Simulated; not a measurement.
# LiRhF6, r2SCAN: a self-consistent calculation at fixed positions

Program: an electronic-structure code (development build), plane waves with its own PAW datasets. The cell matches entry 1531406 of the Crystallography Open Database, at 0.973 times its volume per atom.

## Input

Lengths are in Å, energies in eV and positions fractional. Keys for the starting density, mixing and convergence are left out.

```yaml
crystal:
  lattice:
    - [2.487, 4.307607, 0.0]
    - [-2.487, 4.307607, 0.0]
    - [0.0, -2.871738, 4.478025]
  atoms:
    - { symbol: Li, position: [0.5, 0.5, 0.5] }
    - { symbol: Rh, position: [0.0, 0.0, 0.0] }
    - { symbol: F, position: [0.2352, 0.8902, 0.7615] }
    - { symbol: F, position: [0.6361, 0.2352, 0.7615] }
    - { symbol: F, position: [0.8902, 0.6361, 0.7615] }
    - { symbol: F, position: [0.7648, 0.1098, 0.2385] }
    - { symbol: F, position: [0.3639, 0.7648, 0.2385] }
    - { symbol: F, position: [0.1098, 0.3639, 0.2385] }
kpoints:
  mp_grid: { grid: [5, 5, 4], shift: [0.0, 0.0, 0.5] }
magnetization:
  spin_polarized: false
scf:
  occupations: { method: fermi_dirac }
  lower_state_search: "off"
hamiltonian:
  pseudopotentials: { kind: paw }
  xc: r2scan
basis:
  ecutwfc: 500
```

## Result

- Free energy: -11477.2399 eV per cell, -1434.6550 eV per atom (its zero depends on the PAW datasets)
- Energy extrapolated to zero smearing: -11477.0839 eV per cell
- Valence electrons: 62
- k-points at the start of the run: 50
- Spin: not polarised

Electrons near each atom are the smooth valence density's integral over a sphere (radii in Å: Li 1.40, Rh 1.40, F 0.96). The spheres may overlap, only waves up to 11 Å⁻¹ are summed, and the values aren't ionic charges.

| Atom | Electrons |
|---|---|
| Li 1 | 3.35 |
| Rh 2 | 17.73 |
| F 3 | 6.73 |
| F 4 | 6.73 |
| F 5 | 6.73 |
| F 6 | 6.73 |
| F 7 | 6.73 |
| F 8 | 6.73 |

Long-wave Fourier components of the smooth valence density, as its integral over the cell times exp(-iG·r), in electrons:

| h k l | d, Å | Re | Im |
|---|---|---|---|
| 0 0 1 | 4.478 | 13.6 | 0.00 |
| 1 1 -1 | 4.102 | 13.0 | 0.00 |
| 0 1 0 | 4.102 | 13.0 | 0.00 |
| 1 0 0 | 4.102 | 13.0 | 0.00 |
| 0 1 -1 | 3.626 | 18.5 | 0.00 |
| 1 0 -1 | 3.626 | 18.5 | 0.00 |
| 1 1 0 | 3.626 | 18.5 | 0.00 |
| 1 1 -2 | 2.649 | 7.12 | 0.00 |
| 0 1 1 | 2.649 | 7.12 | 0.00 |
| 1 0 1 | 2.649 | 7.12 | 0.00 |
| 1 2 -1 | 2.487 | -3.14 | 0.00 |
| 1 -1 0 | 2.487 | -3.14 | 0.00 |
| 2 1 -1 | 2.487 | -3.14 | 0.00 |
| 0 1 -2 | 2.280 | 4.95 | 0.00 |

This state isn't known to be the ground state.
